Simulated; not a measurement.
# C8Ca4, r2SCAN: a self-consistent calculation at fixed positions

Program: an electronic-structure code (development build), plane waves with its own PAW datasets. The cell is strained, with displaced atoms. It was generated, and needn't be a real material.

## Input

Lengths are in Å, energies in eV and positions fractional. Keys for the starting density, mixing and convergence are left out.

```yaml
crystal:
  lattice:
    - [4.16581319, 5.931124, 0.05015534]
    - [4.33696683, -6.06767669, 0.06154798]
    - [0.11763673, 0.23759168, -4.02789321]
  atoms:
    - { symbol: C, position: [0.32335141, 0.0658483, 0.82357266] }
    - { symbol: C, position: [0.70551071, 0.92397994, 0.20176629] }
    - { symbol: Ca, position: [0.49326924, 0.23558536, 0.27560406] }
    - { symbol: Ca, position: [0.48377347, 0.76937571, 0.71659208] }
    - { symbol: Ca, position: [0.98077321, 0.74772181, 0.21058217] }
    - { symbol: Ca, position: [0.02605828, 0.2329145, 0.79178777] }
    - { symbol: C, position: [0.18081442, 0.94270292, 0.70838708] }
    - { symbol: C, position: [0.80723177, 0.04119329, 0.2932424] }
    - { symbol: C, position: [0.74823404, 0.43425582, 0.66220729] }
    - { symbol: C, position: [0.25414447, 0.5623915, 0.30477446] }
    - { symbol: C, position: [0.74635025, 0.56818616, 0.80000971] }
    - { symbol: C, position: [0.25863273, 0.42879496, 0.17496354] }
kpoints:
  mp_grid: { grid: [3, 3, 5], shift: [0.5, 0.5, 0.0] }
magnetization:
  spin_polarized: false
scf:
  occupations: { method: fermi_dirac }
  lower_state_search: "off"
hamiltonian:
  pseudopotentials: { kind: paw }
  xc: r2scan
basis:
  ecutwfc: 500
```

## Result

- Free energy: -9294.5077 eV per cell, -774.5423 eV per atom (its zero depends on the PAW datasets)
- Energy extrapolated to zero smearing: -9294.5077 eV per cell
- Valence electrons: 72
- k-points at the start of the run: 23
- Spin: not polarised

Electrons near each atom are the smooth valence density's integral over a sphere (radii in Å: C 1.06, Ca 1.40). The spheres may overlap, only waves up to 11 Å⁻¹ are summed, and the values aren't ionic charges.

| Atom | Electrons |
|---|---|
| C 1 | 4.35 |
| C 2 | 4.95 |
| Ca 3 | 8.42 |
| Ca 4 | 8.35 |
| Ca 5 | 8.36 |
| Ca 6 | 8.35 |
| C 7 | 4.30 |
| C 8 | 4.93 |
| C 9 | 4.55 |
| C 10 | 4.59 |
| C 11 | 4.57 |
| C 12 | 4.63 |

Long-wave Fourier components of the smooth valence density, as its integral over the cell times exp(-iG·r), in electrons:

| h k l | d, Å | Re | Im |
|---|---|---|---|
| 0 1 0 | 7.035 | 2.79 | 0.47 |
| 1 0 0 | 6.831 | -0.36 | -1.08 |
| 1 -1 0 | 5.987 | 2.68 | -0.49 |
| 1 1 0 | 4.250 | -2.80 | 0.61 |
| 0 0 1 | 4.029 | 1.29 | -0.52 |
| 1 -2 0 | 3.657 | 1.19 | 2.86 |
| 2 -1 0 | 3.570 | 6.10 | 0.64 |
| 1 0 1 | 3.545 | 5.51 | -1.28 |
| 0 1 -1 | 3.529 | 0.47 | -1.25 |
| 0 2 0 | 3.518 | -9.66 | -0.31 |
| 0 1 1 | 3.465 | 0.88 | 0.24 |
| 1 -1 1 | 3.439 | -0.99 | -0.71 |
| 2 0 0 | 3.415 | 5.22 | 1.98 |
| 1 0 -1 | 3.400 | 2.09 | -1.15 |

This state isn't known to be the ground state.
